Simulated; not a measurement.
# H2Li4In2, r2SCAN: a self-consistent calculation at fixed positions

Program: an electronic-structure code (development build), plane waves with its own PAW datasets. The cell is a known structure type with other elements put in, at an estimated volume. It was generated, and needn't be a real material.

## Input

Lengths are in Å, energies in eV and positions fractional. Keys for the starting density, mixing and convergence are left out.

```yaml
crystal:
  lattice:
    - [5.559923, 0.0, 0.0]
    - [0.0, 4.820009, 0.0]
    - [0.0, 0.0, 3.456454]
  atoms:
    - { symbol: H, position: [0.52, 0.213, 0.0] }
    - { symbol: H, position: [0.02, 0.787, 0.5] }
    - { symbol: Li, position: [0.636, 0.018, 0.0] }
    - { symbol: Li, position: [0.136, 0.982, 0.5] }
    - { symbol: Li, position: [0.362, 0.478, 0.0] }
    - { symbol: Li, position: [0.862, 0.522, 0.5] }
    - { symbol: In, position: [0.0, 0.26438, 0.0] }
    - { symbol: In, position: [0.5, 0.73562, 0.5] }
kpoints:
  mp_grid: { grid: [3, 4, 5], shift: [0.5, 0.5, 0.0] }
magnetization:
  spin_polarized: false
scf:
  occupations: { method: fermi_dirac }
  lower_state_search: "off"
hamiltonian:
  pseudopotentials: { kind: paw }
  xc: r2scan
basis:
  ecutwfc: 500
```

## Result

- Free energy: -12067.8585 eV per cell, -1508.4823 eV per atom (its zero depends on the PAW datasets)
- Energy extrapolated to zero smearing: -12067.8232 eV per cell
- Valence electrons: 40
- k-points at the start of the run: 12
- Spin: not polarised

Electrons near each atom are the smooth valence density's integral over a sphere (radii in Å: H 0.66, Li 1.40, In 1.40). The spheres may overlap, only waves up to 11 Å⁻¹ are summed, and the values aren't ionic charges.

| Atom | Electrons |
|---|---|
| H 1 | 0.75 |
| H 2 | 0.75 |
| Li 3 | 3.93 |
| Li 4 | 3.93 |
| Li 5 | 3.68 |
| Li 6 | 3.68 |
| In 7 | 11.70 |
| In 8 | 11.70 |

Long-wave Fourier components of the smooth valence density, as its integral over the cell times exp(-iG·r), in electrons:

| h k l | d, Å | Re | Im |
|---|---|---|---|
| 0 1 0 | 4.820 | -1.41 | 0.00 |
| 1 1 0 | 3.642 | 0.12 | -15.1 |
| 1 -1 0 | 3.642 | -0.12 | 15.1 |
| 1 0 1 | 2.935 | 8.22 | 0.16 |
| 1 0 -1 | 2.935 | 8.22 | 0.16 |
| 0 1 1 | 2.809 | 0.00 | -16.4 |
| 0 1 -1 | 2.809 | 0.00 | -16.4 |
| 2 0 0 | 2.780 | 14.6 | -0.41 |
| 1 1 1 | 2.507 | -1.48 | 4.99 |
| 1 1 -1 | 2.507 | -1.48 | 4.99 |
| 1 -1 1 | 2.507 | -1.48 | 4.99 |
| 1 -1 -1 | 2.507 | -1.48 | 4.99 |
| 0 2 0 | 2.410 | -6.93 | 0.00 |
| 2 1 0 | 2.408 | -0.72 | -6.38 |

This state isn't known to be the ground state.
